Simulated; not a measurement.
# ZrSe2, PBE: a self-consistent calculation at fixed positions

Program: an electronic-structure code (development build), plane waves with its own PAW datasets. The cell is a known structure type with other elements put in, at an estimated volume. It was generated, and needn't be a real material.

## Input

Lengths are in Å, energies in eV and positions fractional. Keys for the starting density, mixing and convergence are left out.

```yaml
crystal:
  lattice:
    - [3.448281, 0.0, 0.0]
    - [-1.724141, 2.986301, 0.0]
    - [-1.724141, 0.995434, 6.290194]
  atoms:
    - { symbol: Zr, position: [0.3333, 0.6667, 0.0] }
    - { symbol: Se, position: [0.5763, 0.4237, 0.729] }
    - { symbol: Se, position: [0.7547, 0.2453, 0.264] }
kpoints:
  mp_grid: { grid: [6, 6, 3], shift: [0.0, 0.0, 0.5] }
magnetization:
  spin_polarized: false
scf:
  occupations: { method: fermi_dirac }
  lower_state_search: "off"
hamiltonian:
  pseudopotentials: { kind: paw }
  xc: pbe
basis:
  ecutwfc: 420
```

## Result

- Free energy: -15125.0812 eV per cell, -5041.6937 eV per atom (its zero depends on the PAW datasets)
- Energy extrapolated to zero smearing: -15125.0677 eV per cell
- Valence electrons: 44
- k-points at the start of the run: 34
- Spin: not polarised

Electrons near each atom are the smooth valence density's integral over a sphere (radii in Å: Zr 1.40, Se 1.40). The spheres may overlap, only waves up to 11 Å⁻¹ are summed, and the values aren't ionic charges.

| Atom | Electrons |
|---|---|
| Zr 1 | 10.33 |
| Se 2 | 15.18 |
| Se 3 | 15.21 |

Long-wave Fourier components of the smooth valence density, as its integral over the cell times exp(-iG·r), in electrons:

| h k l | d, Å | Re | Im |
|---|---|---|---|
| 0 0 1 | 6.290 | 6.71 | -0.06 |
| 0 0 2 | 3.145 | -15.8 | -0.97 |
| 0 1 0 | 2.950 | -12.2 | -10.8 |
| 1 0 0 | 2.950 | -12.2 | 10.8 |
| 1 -1 -1 | 2.950 | -12.2 | -10.8 |
| 0 1 1 | 2.847 | -7.33 | -3.25 |
| 1 0 -1 | 2.847 | -7.33 | 3.25 |
| 1 -1 0 | 2.847 | -7.32 | -3.24 |
| 0 1 -1 | 2.523 | 3.81 | 14.2 |
| 1 0 1 | 2.523 | 3.81 | -14.2 |
| 1 -1 -2 | 2.523 | 3.81 | 14.2 |
| 0 1 2 | 2.342 | 5.76 | 18.7 |
| 1 0 -2 | 2.342 | 5.76 | -18.7 |
| 1 -1 1 | 2.342 | 5.76 | 18.7 |

This state isn't known to be the ground state.
